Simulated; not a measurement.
# Sb2Fe2F4Cl4P, r2SCAN: a self-consistent calculation at fixed positions

Program: an electronic-structure code (development build), plane waves with its own PAW datasets. The cell is a crystal's, with a point defect. It was generated, and needn't be a real material.

## Input

Lengths are in Å, energies in eV and positions fractional. Keys for the starting density, mixing and convergence are left out.

```yaml
crystal:
  lattice:
    - [0.000372, 5.994896, 0.028422]
    - [7.114739, -2.997001, 0.047004]
    - [1.523017, -0.030492, -6.267418]
  atoms:
    - { symbol: Sb, position: [0.192786, 0.006208, 0.756748] }
    - { symbol: Sb, position: [0.804773, 0.992445, 0.258756] }
    - { symbol: Fe, position: [0.50216, 0.492463, 0.00755] }
    - { symbol: Fe, position: [0.993711, 0.515104, 0.483296] }
    - { symbol: F, position: [0.742694, 0.406053, 0.810798] }
    - { symbol: F, position: [0.35283, 0.60798, 0.683027] }
    - { symbol: F, position: [0.260607, 0.634752, 0.162033] }
    - { symbol: F, position: [0.648446, 0.397271, 0.323963] }
    - { symbol: Cl, position: [0.154777, 0.1784, 0.015166] }
    - { symbol: Cl, position: [0.981965, 0.805561, 0.471789] }
    - { symbol: Cl, position: [0.835142, 0.818293, 0.93562] }
    - { symbol: Cl, position: [0.012944, 0.19225, 0.522274] }
    - { symbol: P, position: [0.581255, 0.921272, 0.653914] }
kpoints:
  mp_grid: { grid: [3, 3, 3], shift: [0.5, 0.5, 0.0] }
magnetization:
  spin_polarized: false
scf:
  occupations: { method: fermi_dirac, width: 0.1089 }
  lower_state_search: "off"
hamiltonian:
  pseudopotentials: { kind: paw }
  xc: r2scan
basis:
  ecutwfc: 500
```

## Result

- Free energy: -30292.7618 eV per cell, -2330.2124 eV per atom (its zero depends on the PAW datasets)
- Energy extrapolated to zero smearing: -30292.6290 eV per cell
- Valence electrons: 123
- k-points at the start of the run: 14
- Spin: not polarised

Electrons near each atom are the smooth valence density's integral over a sphere (radii in Å: Sb 1.40, Fe 1.40, F 0.96, Cl 1.28, P 1.39). The spheres may overlap, only waves up to 11 Å⁻¹ are summed, and the values aren't ionic charges.

| Atom | Electrons |
|---|---|
| Sb 1 | 13.24 |
| Sb 2 | 13.09 |
| Fe 3 | 14.84 |
| Fe 4 | 14.98 |
| F 5 | 6.63 |
| F 6 | 6.62 |
| F 7 | 6.62 |
| F 8 | 6.64 |
| Cl 9 | 6.41 |
| Cl 10 | 6.41 |
| Cl 11 | 6.45 |
| Cl 12 | 6.36 |
| P 13 | 4.19 |

Long-wave Fourier components of the smooth valence density, as its integral over the cell times exp(-iG·r), in electrons:

| h k l | d, Å | Re | Im |
|---|---|---|---|
| 0 1 0 | 6.928 | -11.0 | 4.29 |
| 0 0 1 | 6.280 | -2.37 | 3.16 |
| 1 0 0 | 5.507 | 13.7 | 3.07 |
| 1 -1 0 | 5.497 | 15.1 | -0.46 |
| 0 1 1 | 5.291 | -1.94 | 2.02 |
| 1 -1 -1 | 4.356 | 14.1 | -2.14 |
| 1 0 1 | 4.319 | -10.8 | -5.87 |
| 0 1 -1 | 4.201 | -0.61 | -5.15 |
| 1 0 -1 | 3.982 | -40.4 | -1.58 |
| 1 -1 1 | 3.947 | 41.4 | 1.04 |
| 1 1 0 | 3.663 | 21.1 | -0.23 |
| 1 -2 0 | 3.655 | 23.9 | 9.82 |
| 0 2 0 | 3.464 | 37.8 | 0.29 |
| 1 -2 -1 | 3.450 | -37.0 | -2.25 |

This state isn't known to be the ground state.
